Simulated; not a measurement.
# As2Ru4Co2F4, LDA +U: a self-consistent calculation at fixed positions

Program: an electronic-structure code (development build), plane waves with its own PAW datasets. The cell is a stack of two films. It was generated, and needn't be a real material.

## Input

Lengths are in Å, energies in eV and positions fractional. Keys for the starting density, mixing and convergence are left out.

```yaml
crystal:
  lattice:
    - [3.585237, -0.058671, -0.000422]
    - [0.105855, -6.302655, 0.062248]
    - [-0.000962, -0.078546, 8.330005]
  atoms:
    - { symbol: As, position: [0.773587, 0.699903, 0.363305] }
    - { symbol: As, position: [0.227275, 0.258638, 0.136915] }
    - { symbol: Ru, position: [0.726961, 0.001498, 0.094355] }
    - { symbol: Ru, position: [0.272051, 0.973579, 0.359346] }
    - { symbol: Ru, position: [0.78022, 0.263119, 0.401829] }
    - { symbol: Ru, position: [0.273924, 0.663108, 0.150657] }
    - { symbol: Co, position: [0.998453, 0.014234, 0.624551] }
    - { symbol: Co, position: [0.556299, 0.511403, 0.621911] }
    - { symbol: F, position: [0.025874, 0.040738, 0.852538] }
    - { symbol: F, position: [0.471992, 0.85014, 0.597792] }
    - { symbol: F, position: [0.012366, 0.55342, 0.759749] }
    - { symbol: F, position: [0.490831, 0.202693, 0.598694] }
kpoints:
  mp_grid: { grid: [5, 3, 2], shift: [0.0, 0.0, 0.0] }
magnetization:
  spin_polarized: false
scf:
  occupations: { method: fermi_dirac }
  lower_state_search: "off"
hamiltonian:
  pseudopotentials: { kind: paw }
  xc: lda
  hubbard:
    projectors: all-electron-ortho-atomic
    sites:
      - { species: Co, l: d, u_eff: 4.99 }
      - { species: Ru, l: d, u_eff: 2.14 }
basis:
  ecutwfc: 420
```

## Result

- Free energy: -45855.3852 eV per cell, -3821.2821 eV per atom (its zero depends on the PAW datasets)
- Energy extrapolated to zero smearing: -45855.1977 eV per cell
- Valence electrons: 156
- k-points at the start of the run: 16
- Spin: not polarised

Electrons near each atom are the smooth valence density's integral over a sphere (radii in Å: As 1.40, Ru 1.40, Co 1.39, F 0.96). The spheres may overlap, only waves up to 11 Å⁻¹ are summed, and the values aren't ionic charges.

| Atom | Electrons |
|---|---|
| As 1 | 14.30 |
| As 2 | 14.20 |
| Ru 3 | 15.02 |
| Ru 4 | 15.47 |
| Ru 5 | 15.27 |
| Ru 6 | 15.03 |
| Co 7 | 16.82 |
| Co 8 | 16.45 |
| F 9 | 6.64 |
| F 10 | 6.70 |
| F 11 | 6.60 |
| F 12 | 6.74 |

Eigenvalues of the Hubbard occupation matrices (for one spin):

- Ru 3 4d: 0.56 0.67 0.69 0.82 0.88
- Ru 4 4d: 0.57 0.70 0.73 0.80 0.85
- Ru 5 4d: 0.47 0.70 0.77 0.84 0.86
- Ru 6 4d: 0.59 0.69 0.74 0.80 0.87
- Co 7 3d: 0.21 0.69 0.96 0.98 0.98
- Co 8 3d: 0.12 0.81 0.95 0.97 0.99

Long-wave Fourier components of the smooth valence density, as its integral over the cell times exp(-iG·r), in electrons:

| h k l | d, Å | Re | Im |
|---|---|---|---|
| 0 0 1 | 8.329 | -30.2 | -19.0 |
| 0 1 0 | 6.299 | 20.5 | -1.16 |
| 0 1 1 | 5.071 | 3.34 | -5.81 |
| 0 1 -1 | 4.978 | -1.95 | 5.12 |
| 0 0 2 | 4.164 | -4.70 | -32.5 |
| 1 0 0 | 3.584 | 1.74 | 1.98 |
| 0 1 2 | 3.505 | 5.49 | -6.54 |
| 0 1 -2 | 3.443 | 12.8 | -10.7 |
| 1 0 -1 | 3.293 | 15.2 | -20.2 |
| 1 0 1 | 3.291 | 3.40 | -11.5 |
| 1 1 0 | 3.160 | 17.6 | -7.78 |
| 0 2 0 | 3.150 | 14.7 | -17.4 |
| 1 -1 0 | 3.071 | 17.0 | 0.34 |
| 0 2 1 | 2.965 | -3.97 | 27.5 |

This state isn't known to be the ground state.
